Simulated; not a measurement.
# Si2S2Hf2, PBE: a self-consistent calculation at fixed positions

Program: an electronic-structure code (development build), plane waves with its own PAW datasets. The cell matches entry 1538432 of the Crystallography Open Database, at 0.982 times its volume per atom.

## Input

Lengths are in Å, energies in eV and positions fractional. Keys for the starting density, mixing and convergence are left out.

```yaml
crystal:
  lattice:
    - [3.498814, 0.0, 0.0]
    - [0.0, 3.498814, 0.0]
    - [0.0, 0.0, 7.951849]
  atoms:
    - { symbol: Si, position: [0.0, 0.0, 0.0] }
    - { symbol: Si, position: [0.5, 0.5, 0.0] }
    - { symbol: S, position: [0.0, 0.5, 0.615] }
    - { symbol: S, position: [0.5, 0.0, 0.385] }
    - { symbol: Hf, position: [0.0, 0.5, 0.269] }
    - { symbol: Hf, position: [0.5, 0.0, 0.731] }
kpoints:
  mp_grid: { grid: [5, 5, 3], shift: [0.5, 0.5, 0.5] }
magnetization:
  spin_polarized: false
scf:
  occupations: { method: fermi_dirac }
  lower_state_search: "off"
hamiltonian:
  pseudopotentials: { kind: paw }
  xc: pbe
basis:
  ecutwfc: 420
```

## Result

- Free energy: -34525.2351 eV per cell, -5754.2059 eV per atom (its zero depends on the PAW datasets)
- Energy extrapolated to zero smearing: -34525.2094 eV per cell
- Valence electrons: 72
- k-points at the start of the run: 12
- Spin: not polarised

Electrons near each atom are the smooth valence density's integral over a sphere (radii in Å: Si 1.40, S 1.32, Hf 1.40). The spheres may overlap, only waves up to 11 Å⁻¹ are summed, and the values aren't ionic charges.

| Atom | Electrons |
|---|---|
| Si 1 | 3.74 |
| Si 2 | 3.74 |
| S 3 | 5.53 |
| S 4 | 5.53 |
| Hf 5 | 24.09 |
| Hf 6 | 24.09 |

Long-wave Fourier components of the smooth valence density, as its integral over the cell times exp(-iG·r), in electrons:

| h k l | d, Å | Re | Im |
|---|---|---|---|
| 0 0 1 | 7.952 | -7.02 | 0.00 |
| 0 0 2 | 3.976 | -34.5 | 0.00 |
| 0 1 1 | 3.203 | 0.00 | 32.1 |
| 0 1 -1 | 3.203 | 0.00 | -32.1 |
| 1 0 1 | 3.203 | 0.00 | -32.1 |
| 1 0 -1 | 3.203 | 0.00 | 32.1 |
| 0 0 3 | 2.651 | 14.7 | 0.00 |
| 0 1 2 | 2.627 | 0.00 | -3.34 |
| 0 1 -2 | 2.627 | 0.00 | 3.34 |
| 1 0 2 | 2.627 | 0.00 | 3.34 |
| 1 0 -2 | 2.627 | 0.00 | -3.34 |
| 1 1 0 | 2.474 | -32.5 | 0.00 |
| 1 -1 0 | 2.474 | -32.5 | 0.00 |
| 1 1 1 | 2.362 | 6.57 | 0.00 |

This state isn't known to be the ground state.
